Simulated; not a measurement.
# Ge4Ir4Ho4, PBE: a self-consistent calculation at fixed positions

Program: an electronic-structure code (development build), plane waves with its own PAW datasets. The cell is a known structure type with other elements put in, then strained and with its atoms displaced. It was generated, and needn't be a real material.

## Input

Lengths are in Å, energies in eV and positions fractional. Keys for the starting density, mixing and convergence are left out.

```yaml
crystal:
  lattice:
    - [6.785501, 0.021869, -0.049968]
    - [0.01348, 4.218917, -0.029147]
    - [-0.054986, -0.052033, 7.284483]
  atoms:
    - { symbol: Ge, position: [0.692516, 0.243582, 0.385098] }
    - { symbol: Ge, position: [0.80455, 0.761155, 0.88279] }
    - { symbol: Ge, position: [0.212271, 0.243545, 0.114059] }
    - { symbol: Ge, position: [0.298661, 0.713327, 0.608239] }
    - { symbol: Ir, position: [0.340683, 0.224625, 0.433637] }
    - { symbol: Ir, position: [0.154946, 0.788165, 0.937147] }
    - { symbol: Ir, position: [0.840279, 0.24674, 0.081145] }
    - { symbol: Ir, position: [0.636054, 0.729524, 0.553202] }
    - { symbol: Ho, position: [0.981148, 0.249002, 0.691489] }
    - { symbol: Ho, position: [0.491581, 0.736305, 0.179381] }
    - { symbol: Ho, position: [0.491774, 0.231408, 0.828666] }
    - { symbol: Ho, position: [0.021039, 0.708327, 0.327694] }
kpoints:
  mp_grid: { grid: [3, 4, 3], shift: [0.0, 0.0, 0.0] }
magnetization:
  spin_polarized: false
scf:
  occupations: { method: fermi_dirac }
  lower_state_search: "off"
hamiltonian:
  pseudopotentials: { kind: paw }
  xc: pbe
basis:
  ecutwfc: 420
```

## Result

- Free energy: -110197.2819 eV per cell, -9183.1068 eV per atom (its zero depends on the PAW datasets)
- Energy extrapolated to zero smearing: -110195.9791 eV per cell
- Valence electrons: 208
- k-points at the start of the run: 19
- Spin: not polarised

Electrons near each atom are the smooth valence density's integral over a sphere (radii in Å: Ge 1.40, Ir 1.40, Ho 1.40). The spheres may overlap, only waves up to 11 Å⁻¹ are summed, and the values aren't ionic charges.

| Atom | Electrons |
|---|---|
| Ge 1 | 13.59 |
| Ge 2 | 13.42 |
| Ge 3 | 13.60 |
| Ge 4 | 13.60 |
| Ir 5 | 16.28 |
| Ir 6 | 16.24 |
| Ir 7 | 16.18 |
| Ir 8 | 16.25 |
| Ho 9 | 19.12 |
| Ho 10 | 19.17 |
| Ho 11 | 19.11 |
| Ho 12 | 19.14 |

Long-wave Fourier components of the smooth valence density, as its integral over the cell times exp(-iG·r), in electrons:

| h k l | d, Å | Re | Im |
|---|---|---|---|
| 0 0 1 | 7.283 | 0.05 | -2.51 |
| 1 0 0 | 6.785 | -2.79 | -3.95 |
| 1 0 -1 | 5.002 | 12.8 | -2.11 |
| 1 0 1 | 4.928 | 7.40 | 2.07 |
| 0 1 0 | 4.218 | -0.82 | -1.12 |
| 0 1 -1 | 3.673 | -0.86 | -6.97 |
| 0 0 2 | 3.642 | -0.45 | 3.28 |
| 0 1 1 | 3.628 | 15.0 | 2.01 |
| 1 1 0 | 3.593 | 2.35 | -1.45 |
| 1 -1 0 | 3.572 | -5.69 | -1.13 |
| 2 0 0 | 3.392 | 9.07 | 2.41 |
| 1 1 -1 | 3.248 | 4.70 | -0.93 |
| 1 0 -2 | 3.229 | 5.35 | -3.10 |
| 1 -1 1 | 3.213 | 0.87 | 1.32 |

This state isn't known to be the ground state.
